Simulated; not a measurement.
# B8Os6Sc2, RPBE: a self-consistent calculation at fixed positions

Program: an electronic-structure code (development build), plane waves with its own PAW datasets. The cell is strained, with displaced atoms. It was generated, and needn't be a real material.

## Input

Lengths are in Å, energies in eV and positions fractional. Keys for the starting density, mixing and convergence are left out.

```yaml
crystal:
  lattice:
    - [2.890736, -0.087851, -0.015362]
    - [1.621007, -6.007397, 0.072514]
    - [0.051127, 0.133497, -10.168943]
  atoms:
    - { symbol: B, position: [0.678432, 0.666632, 0.764984] }
    - { symbol: B, position: [0.319925, 0.344124, 0.241985] }
    - { symbol: Os, position: [0.178813, 0.602053, 0.401171] }
    - { symbol: Os, position: [0.870036, 0.413608, 0.901518] }
    - { symbol: Os, position: [0.789759, 0.390122, 0.607748] }
    - { symbol: Os, position: [0.224644, 0.616619, 0.111134] }
    - { symbol: B, position: [0.356835, 0.296011, 0.768061] }
    - { symbol: B, position: [0.638511, 0.738122, 0.238297] }
    - { symbol: Sc, position: [0.485687, 0.996773, 0.003669] }
    - { symbol: Sc, position: [0.60044, 0.972894, 0.49893] }
    - { symbol: B, position: [0.175273, 0.666378, 0.905925] }
    - { symbol: B, position: [0.847578, 0.325526, 0.399186] }
    - { symbol: B, position: [0.899506, 0.292722, 0.133673] }
    - { symbol: B, position: [0.25687, 0.67526, 0.62434] }
    - { symbol: Os, position: [0.014662, 0.960877, 0.752856] }
    - { symbol: Os, position: [0.959203, 0.018076, 0.229443] }
kpoints:
  mp_grid: { grid: [6, 3, 2], shift: [0.5, 0.0, 0.5] }
magnetization:
  spin_polarized: false
scf:
  occupations: { method: fermi_dirac, width: 0.0131 }
  lower_state_search: "off"
hamiltonian:
  pseudopotentials: { kind: paw }
  xc: rpbe
basis:
  ecutwfc: 420
```

## Result

- Free energy: -73924.4870 eV per cell, -4620.2804 eV per atom (its zero depends on the PAW datasets)
- Energy extrapolated to zero smearing: -73924.4842 eV per cell
- Valence electrons: 142
- k-points at the start of the run: 18
- Spin: not polarised

Electrons near each atom are the smooth valence density's integral over a sphere (radii in Å: B 1.15, Os 1.40, Sc 1.40). The spheres may overlap, only waves up to 11 Å⁻¹ are summed, and the values aren't ionic charges.

| Atom | Electrons |
|---|---|
| B 1 | 3.25 |
| B 2 | 3.24 |
| Os 3 | 15.23 |
| Os 4 | 15.63 |
| Os 5 | 15.30 |
| Os 6 | 15.53 |
| B 7 | 3.30 |
| B 8 | 3.42 |
| Sc 9 | 9.89 |
| Sc 10 | 9.76 |
| B 11 | 3.40 |
| B 12 | 3.02 |
| B 13 | 3.34 |
| B 14 | 3.28 |
| Os 15 | 15.10 |
| Os 16 | 15.39 |

Long-wave Fourier components of the smooth valence density, as its integral over the cell times exp(-iG·r), in electrons:

| h k l | d, Å | Re | Im |
|---|---|---|---|
| 0 0 1 | 10.166 | 2.92 | -0.68 |
| 0 1 0 | 5.954 | -5.54 | 5.09 |
| 0 1 -1 | 5.199 | -7.98 | 1.81 |
| 0 0 2 | 5.083 | -2.08 | -3.96 |
| 0 1 1 | 5.078 | 11.6 | -1.31 |
| 0 1 -2 | 3.918 | -13.2 | 4.46 |
| 0 1 2 | 3.815 | -14.4 | -4.06 |
| 0 0 3 | 3.389 | -6.60 | -0.65 |
| 0 1 -3 | 2.980 | -22.1 | 0.09 |
| 0 2 0 | 2.977 | 31.3 | 4.00 |
| 0 1 3 | 2.911 | 15.5 | -4.11 |
| 0 2 -1 | 2.878 | 24.3 | -3.71 |
| 1 1 0 | 2.845 | 13.7 | 3.54 |
| 0 2 1 | 2.836 | -20.3 | -1.94 |

This state isn't known to be the ground state.
